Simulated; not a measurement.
# La2Pt5In, a composed functional: a self-consistent calculation at fixed positions

Program: an electronic-structure code (development build), plane waves with its own PAW datasets. The cell is a crystal's, with a point defect. It was generated, and needn't be a real material.

## Input

Lengths are in Å, energies in eV and positions fractional. Keys for the starting density, mixing and convergence are left out.

```yaml
crystal:
  lattice:
    - [4.305254, 0.043379, -4.474109]
    - [0.0284, 4.300418, -0.01498]
    - [4.255144, 0.01342, 4.423999]
  atoms:
    - { symbol: La, position: [0.011513, 0.00423, 0.998139] }
    - { symbol: La, position: [0.489667, 0.996455, 0.502175] }
    - { symbol: Pt, position: [0.256798, 0.529718, 0.754948] }
    - { symbol: Pt, position: [0.742721, 0.506579, 0.248649] }
    - { symbol: Pt, position: [0.999064, 0.007345, 0.518014] }
    - { symbol: Pt, position: [0.498466, 0.005709, 0.998096] }
    - { symbol: In, position: [0.239412, 0.503474, 0.249879] }
    - { symbol: Pt, position: [0.744896, 0.485242, 0.754894] }
kpoints:
  mp_grid: { grid: [3, 4, 3], shift: [0.5, 0.5, 0.5] }
magnetization:
  spin_polarized: false
scf:
  occupations: { method: fermi_dirac }
  lower_state_search: "off"
hamiltonian:
  pseudopotentials: { kind: paw }
  xc: { exchange: { slater: 0.83, rpw86: 0.17 }, correlation: pbe }
basis:
  ecutwfc: 420
```

## Result

- Free energy: -78719.7165 eV per cell, -9839.9646 eV per atom (its zero depends on the PAW datasets)
- Energy extrapolated to zero smearing: -78719.6466 eV per cell
- Valence electrons: 125
- k-points at the start of the run: 18
- Spin: not polarised

Electrons near each atom are the smooth valence density's integral over a sphere (radii in Å: La 1.40, Pt 1.40, In 1.40). The spheres may overlap, only waves up to 11 Å⁻¹ are summed, and the values aren't ionic charges.

| Atom | Electrons |
|---|---|
| La 1 | 8.35 |
| La 2 | 8.34 |
| Pt 3 | 16.83 |
| Pt 4 | 16.75 |
| Pt 5 | 16.79 |
| Pt 6 | 16.81 |
| In 7 | 11.58 |
| Pt 8 | 16.77 |

Long-wave Fourier components of the smooth valence density, as its integral over the cell times exp(-iG·r), in electrons:

| h k l | d, Å | Re | Im |
|---|---|---|---|
| 1 0 0 | 6.204 | -1.17 | 3.51 |
| 0 0 1 | 6.134 | 1.22 | 6.87 |
| 1 0 -1 | 4.449 | -19.3 | -0.53 |
| 0 1 0 | 4.300 | -10.4 | 0.92 |
| 1 0 1 | 4.280 | -10.7 | 0.19 |
| 1 1 0 | 3.558 | 4.05 | -5.25 |
| 0 1 1 | 3.529 | -1.17 | -1.95 |
| 0 1 -1 | 3.513 | -0.40 | 1.77 |
| 1 -1 0 | 3.511 | -2.22 | -4.30 |
| 1 1 -1 | 3.102 | -10.5 | -4.77 |
| 2 0 0 | 3.102 | -10.3 | -1.53 |
| 1 -1 -1 | 3.082 | -10.5 | 0.27 |
| 0 0 2 | 3.067 | -10.7 | -1.08 |
| 1 1 1 | 3.054 | -16.6 | 5.88 |

This state isn't known to be the ground state.
